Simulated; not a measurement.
# As4Hg2Nd2CeIr2Al5, PBE: a self-consistent calculation at fixed positions

Program: an electronic-structure code (development build), plane waves with its own PAW datasets. The cell is a stack of two films. It was generated, and needn't be a real material.

## Input

Lengths are in Å, energies in eV and positions fractional. Keys for the starting density, mixing and convergence are left out.

```yaml
crystal:
  lattice:
    - [4.221591, 0.011376, -0.016135]
    - [0.028398, 10.442778, 0.033951]
    - [-0.0327, 0.027564, 8.483979]
  atoms:
    - { symbol: As, position: [0.544855, 0.246936, 0.394315] }
    - { symbol: As, position: [0.041914, 0.884325, 0.129926] }
    - { symbol: Hg, position: [0.029, 0.05794, 0.394911] }
    - { symbol: Hg, position: [0.537908, 0.058705, 0.12991] }
    - { symbol: Nd, position: [0.544522, 0.791098, 0.389785] }
    - { symbol: Nd, position: [0.057155, 0.335408, 0.140023] }
    - { symbol: As, position: [0.031186, 0.564793, 0.385848] }
    - { symbol: As, position: [0.551209, 0.566313, 0.12501] }
    - { symbol: Ce, position: [0.640893, 0.737041, 0.897961] }
    - { symbol: Ir, position: [0.157837, 0.467163, 0.887746] }
    - { symbol: Ir, position: [0.141612, 0.002693, 0.884119] }
    - { symbol: Al, position: [0.135333, 0.896256, 0.639193] }
    - { symbol: Al, position: [0.648085, 0.079854, 0.741234] }
    - { symbol: Al, position: [0.136365, 0.574428, 0.633327] }
    - { symbol: Al, position: [0.658827, 0.391956, 0.741831] }
    - { symbol: Al, position: [0.148926, 0.237068, 0.880898] }
kpoints:
  mp_grid: { grid: [4, 2, 2], shift: [0.0, 0.0, 0.0] }
magnetization:
  spin_polarized: false
scf:
  occupations: { method: fermi_dirac }
  lower_state_search: "off"
hamiltonian:
  pseudopotentials: { kind: paw }
  xc: pbe
basis:
  ecutwfc: 420
```

## Result

- Free energy: -94847.6400 eV per cell, -5927.9775 eV per atom (its zero depends on the PAW datasets)
- Energy extrapolated to zero smearing: -94846.8976 eV per cell
- Valence electrons: 189
- k-points at the start of the run: 12
- Spin: not polarised

Electrons near each atom are the smooth valence density's integral over a sphere (radii in Å: As 1.40, Hg 1.40, Nd 1.40, Ce 1.40, Ir 1.40, Al 1.40). The spheres may overlap, only waves up to 11 Å⁻¹ are summed, and the values aren't ionic charges.

| Atom | Electrons |
|---|---|
| As 1 | 13.80 |
| As 2 | 14.17 |
| Hg 3 | 18.61 |
| Hg 4 | 18.64 |
| Nd 5 | 11.49 |
| Nd 6 | 11.76 |
| As 7 | 14.14 |
| As 8 | 14.00 |
| Ce 9 | 9.32 |
| Ir 10 | 16.17 |
| Ir 11 | 16.19 |
| Al 12 | 2.22 |
| Al 13 | 1.97 |
| Al 14 | 2.37 |
| Al 15 | 1.97 |
| Al 16 | 2.51 |

Long-wave Fourier components of the smooth valence density, as its integral over the cell times exp(-iG·r), in electrons:

| h k l | d, Å | Re | Im |
|---|---|---|---|
| 0 1 0 | 10.443 | 16.6 | -1.06 |
| 0 0 1 | 8.484 | 24.9 | -43.7 |
| 0 1 1 | 6.606 | -5.69 | -5.51 |
| 0 1 -1 | 6.564 | 4.12 | 14.5 |
| 0 2 0 | 5.221 | 37.0 | -10.8 |
| 0 2 1 | 4.460 | 12.3 | 15.7 |
| 0 2 -1 | 4.434 | 34.8 | 12.8 |
| 0 0 2 | 4.242 | 9.47 | 30.1 |
| 1 0 0 | 4.221 | 12.3 | -14.6 |
| 0 1 2 | 3.939 | 3.20 | -0.70 |
| 1 1 0 | 3.921 | -3.25 | -1.53 |
| 0 1 -2 | 3.921 | -1.31 | 3.98 |
| 1 -1 0 | 3.906 | 9.41 | 0.63 |
| 1 0 -1 | 3.791 | -13.9 | -16.8 |

This state isn't known to be the ground state.
